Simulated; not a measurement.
# RbZn4As3, PBE: a self-consistent calculation at fixed positions

Program: an electronic-structure code (development build), plane waves with its own PAW datasets. The cell is strained, with displaced atoms. It was generated, and needn't be a real material.

## Input

Lengths are in Å, energies in eV and positions fractional. Keys for the starting density, mixing and convergence are left out.

```yaml
crystal:
  lattice:
    - [4.167216, -0.056888, -0.101895]
    - [-0.056888, 3.915114, 0.033233]
    - [-0.252942, 0.082496, 10.025957]
  atoms:
    - { symbol: Rb, position: [0.999393, 0.016811, 0.488289] }
    - { symbol: Zn, position: [0.996392, 0.508981, 0.129264] }
    - { symbol: Zn, position: [0.530632, 0.978112, 0.137355] }
    - { symbol: Zn, position: [0.963047, 0.494333, 0.843257] }
    - { symbol: Zn, position: [0.446008, 0.024654, 0.842146] }
    - { symbol: As, position: [0.523225, 0.514507, 0.287152] }
    - { symbol: As, position: [0.485287, 0.453169, 0.709996] }
    - { symbol: As, position: [0.027512, 0.968902, 0.0092] }
kpoints:
  mp_grid: { grid: [4, 5, 2], shift: [0.5, 0.5, 0.0] }
magnetization:
  spin_polarized: false
scf:
  occupations: { method: cold, width: 0.0401 }
  lower_state_search: "off"
hamiltonian:
  pseudopotentials: { kind: paw }
  xc: pbe
basis:
  ecutwfc: 420
```

## Result

- Free energy: -31112.2666 eV per cell, -3889.0333 eV per atom (its zero depends on the PAW datasets)
- Energy extrapolated to zero smearing: -31112.2666 eV per cell
- Valence electrons: 102
- k-points at the start of the run: 20
- Spin: not polarised

Electrons near each atom are the smooth valence density's integral over a sphere (radii in Å: Rb 1.40, Zn 1.40, As 1.40). The spheres may overlap, only waves up to 11 Å⁻¹ are summed, and the values aren't ionic charges.

| Atom | Electrons |
|---|---|
| Rb 1 | 7.46 |
| Zn 2 | 11.64 |
| Zn 3 | 11.55 |
| Zn 4 | 11.42 |
| Zn 5 | 11.60 |
| As 6 | 14.19 |
| As 7 | 14.39 |
| As 8 | 14.61 |

Long-wave Fourier components of the smooth valence density, as its integral over the cell times exp(-iG·r), in electrons:

| h k l | d, Å | Re | Im |
|---|---|---|---|
| 0 0 1 | 10.016 | 27.3 | 0.58 |
| 0 0 2 | 5.008 | -14.0 | -2.45 |
| 1 0 0 | 4.162 | -5.95 | -0.32 |
| 0 1 0 | 3.914 | -6.24 | -0.62 |
| 1 0 -1 | 3.912 | 7.34 | -0.67 |
| 1 0 1 | 3.778 | 17.1 | -2.01 |
| 0 1 1 | 3.665 | 17.9 | 2.71 |
| 0 1 -1 | 3.626 | 3.66 | 4.39 |
| 0 0 3 | 3.339 | -11.5 | -9.80 |
| 1 0 -2 | 3.281 | 33.5 | -2.12 |
| 1 0 2 | 3.126 | 34.8 | -2.27 |
| 0 1 2 | 3.107 | 32.8 | 3.39 |
| 0 1 -2 | 3.061 | 29.3 | 4.14 |
| 1 -1 0 | 2.891 | 1.30 | -9.20 |

This state isn't known to be the ground state.
